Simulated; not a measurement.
# Be8Fe4, PBE: a self-consistent calculation at fixed positions

Program: an electronic-structure code (development build), plane waves with its own PAW datasets. The cell is disordered. It was generated, and needn't be a real material.

## Input

Lengths are in Å, energies in eV and positions fractional. Keys for the starting density, mixing and convergence are left out.

```yaml
crystal:
  lattice:
    - [5.107674, -0.439301, 0.746467]
    - [0.756453, 5.87884, -0.355511]
    - [0.096969, -0.500636, 3.870969]
  atoms:
    - { symbol: Be, position: [0.835164, 0.170416, 0.18715] }
    - { symbol: Be, position: [0.139676, 0.904306, 0.786015] }
    - { symbol: Be, position: [0.380217, 0.343739, 0.819805] }
    - { symbol: Be, position: [0.072002, 0.546309, 0.846955] }
    - { symbol: Be, position: [0.300125, 0.703297, 0.326901] }
    - { symbol: Be, position: [0.838073, 0.301759, 0.704739] }
    - { symbol: Be, position: [0.422251, 0.667241, 0.771141] }
    - { symbol: Be, position: [0.525417, 0.417102, 0.294418] }
    - { symbol: Fe, position: [0.58724, 0.011588, 0.602699] }
    - { symbol: Fe, position: [0.746748, 0.809868, 0.008758] }
    - { symbol: Fe, position: [0.883895, 0.583429, 0.404685] }
    - { symbol: Fe, position: [0.254545, 0.138901, 0.23416] }
kpoints:
  mp_grid: { grid: [4, 3, 5], shift: [0.0, 0.5, 0.5] }
magnetization:
  spin_polarized: false
scf:
  occupations: { method: fermi_dirac }
  lower_state_search: "off"
hamiltonian:
  pseudopotentials: { kind: paw }
  xc: pbe
basis:
  ecutwfc: 420
```

## Result

- Free energy: -18658.5782 eV per cell, -1554.8815 eV per atom (its zero depends on the PAW datasets)
- Energy extrapolated to zero smearing: -18658.3616 eV per cell
- Valence electrons: 80
- k-points at the start of the run: 31
- Spin: not polarised

Electrons near each atom are the smooth valence density's integral over a sphere (radii in Å: Be 1.31, Fe 1.40). The spheres may overlap, only waves up to 11 Å⁻¹ are summed, and the values aren't ionic charges.

| Atom | Electrons |
|---|---|
| Be 1 | 2.42 |
| Be 2 | 2.34 |
| Be 3 | 2.47 |
| Be 4 | 2.68 |
| Be 5 | 2.30 |
| Be 6 | 2.29 |
| Be 7 | 2.69 |
| Be 8 | 2.41 |
| Fe 9 | 15.98 |
| Fe 10 | 16.10 |
| Fe 11 | 16.04 |
| Fe 12 | 15.73 |

Long-wave Fourier components of the smooth valence density, as its integral over the cell times exp(-iG·r), in electrons:

| h k l | d, Å | Re | Im |
|---|---|---|---|
| 0 1 0 | 5.824 | 13.3 | 7.88 |
| 1 0 0 | 5.086 | -2.66 | 14.8 |
| 1 1 0 | 3.966 | -41.3 | 1.83 |
| 0 0 1 | 3.770 | -6.06 | -11.1 |
| 1 -1 0 | 3.708 | 4.58 | -8.91 |
| 0 1 -1 | 3.485 | 9.60 | 1.20 |
| 1 0 1 | 3.344 | -8.31 | -11.3 |
| 1 -1 1 | 3.071 | 6.45 | -5.03 |
| 0 1 1 | 2.919 | -0.75 | 9.83 |
| 0 2 0 | 2.912 | 5.82 | -14.6 |
| 1 0 -1 | 2.789 | 9.63 | 8.45 |
| 1 1 1 | 2.754 | -6.96 | 9.50 |
| 1 1 -1 | 2.712 | 15.7 | -8.82 |
| 1 2 0 | 2.604 | -14.8 | -2.55 |

This state isn't known to be the ground state.
